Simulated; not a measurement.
# Hf3LuB8, r2SCAN: a self-consistent calculation at fixed positions

Program: an electronic-structure code (development build), plane waves with its own PAW datasets. The cell is a crystal's, with a point defect. It was generated, and needn't be a real material.

## Input

Lengths are in Å, energies in eV and positions fractional. Keys for the starting density, mixing and convergence are left out.

```yaml
crystal:
  lattice:
    - [3.142645, -0.005025, -3.512703]
    - [-3.141596, 5.506991, 0.008801]
    - [3.147399, 0.008982, 3.516993]
  atoms:
    - { symbol: Hf, position: [0.014778, 0.000971, 0.003134] }
    - { symbol: Lu, position: [0.001516, 0.497982, 0.00322] }
    - { symbol: Hf, position: [0.503786, 0.00404, 0.503361] }
    - { symbol: Hf, position: [0.486354, 0.501042, 0.484613] }
    - { symbol: B, position: [0.416849, 0.330218, 0.916681] }
    - { symbol: B, position: [0.406043, 0.841841, 0.917501] }
    - { symbol: B, position: [0.927826, 0.327746, 0.416045] }
    - { symbol: B, position: [0.922386, 0.837579, 0.416865] }
    - { symbol: B, position: [0.081835, 0.1682, 0.572511] }
    - { symbol: B, position: [0.084747, 0.666606, 0.580612] }
    - { symbol: B, position: [0.57854, 0.171119, 0.08027] }
    - { symbol: B, position: [0.587009, 0.66747, 0.06994] }
kpoints:
  mp_grid: { grid: [4, 3, 4], shift: [0.5, 0.0, 0.5] }
magnetization:
  spin_polarized: false
scf:
  occupations: { method: fermi_dirac, width: 0.0331 }
  lower_state_search: "off"
hamiltonian:
  pseudopotentials: { kind: paw }
  xc: r2scan
basis:
  ecutwfc: 500
```

## Result

- Free energy: -63207.0243 eV per cell, -5267.2520 eV per atom (its zero depends on the PAW datasets)
- Energy extrapolated to zero smearing: -63207.0218 eV per cell
- Valence electrons: 127
- k-points at the start of the run: 24
- Spin: not polarised

Electrons near each atom are the smooth valence density's integral over a sphere (radii in Å: Hf 1.40, Lu 1.40, B 1.15). The spheres may overlap, only waves up to 11 Å⁻¹ are summed, and the values aren't ionic charges.

| Atom | Electrons |
|---|---|
| Hf 1 | 24.33 |
| Lu 2 | 23.43 |
| Hf 3 | 24.30 |
| Hf 4 | 24.29 |
| B 5 | 3.28 |
| B 6 | 3.26 |
| B 7 | 3.29 |
| B 8 | 3.24 |
| B 9 | 3.33 |
| B 10 | 3.25 |
| B 11 | 3.30 |
| B 12 | 3.17 |

Long-wave Fourier components of the smooth valence density, as its integral over the cell times exp(-iG·r), in electrons:

| h k l | d, Å | Re | Im |
|---|---|---|---|
| 0 1 0 | 5.509 | 0.89 | -1.05 |
| 0 0 1 | 4.321 | -0.39 | -2.41 |
| 1 -1 0 | 4.314 | 0.38 | 0.35 |
| 0 1 -1 | 4.310 | 0.55 | -2.31 |
| 1 0 0 | 4.308 | -0.35 | -3.80 |
| 1 0 -1 | 3.515 | 62.5 | -1.08 |
| 1 -1 1 | 3.145 | 0.45 | -5.43 |
| 1 -1 -1 | 2.969 | -0.04 | -0.96 |
| 1 1 -1 | 2.958 | 0.01 | -1.97 |
| 0 1 1 | 2.897 | -0.10 | 2.01 |
| 1 -2 0 | 2.893 | -0.38 | -4.10 |
| 1 1 0 | 2.888 | 0.00 | 0.44 |
| 0 2 -1 | 2.887 | 0.00 | 3.27 |
| 0 2 0 | 2.755 | 60.3 | -0.75 |

This state isn't known to be the ground state.
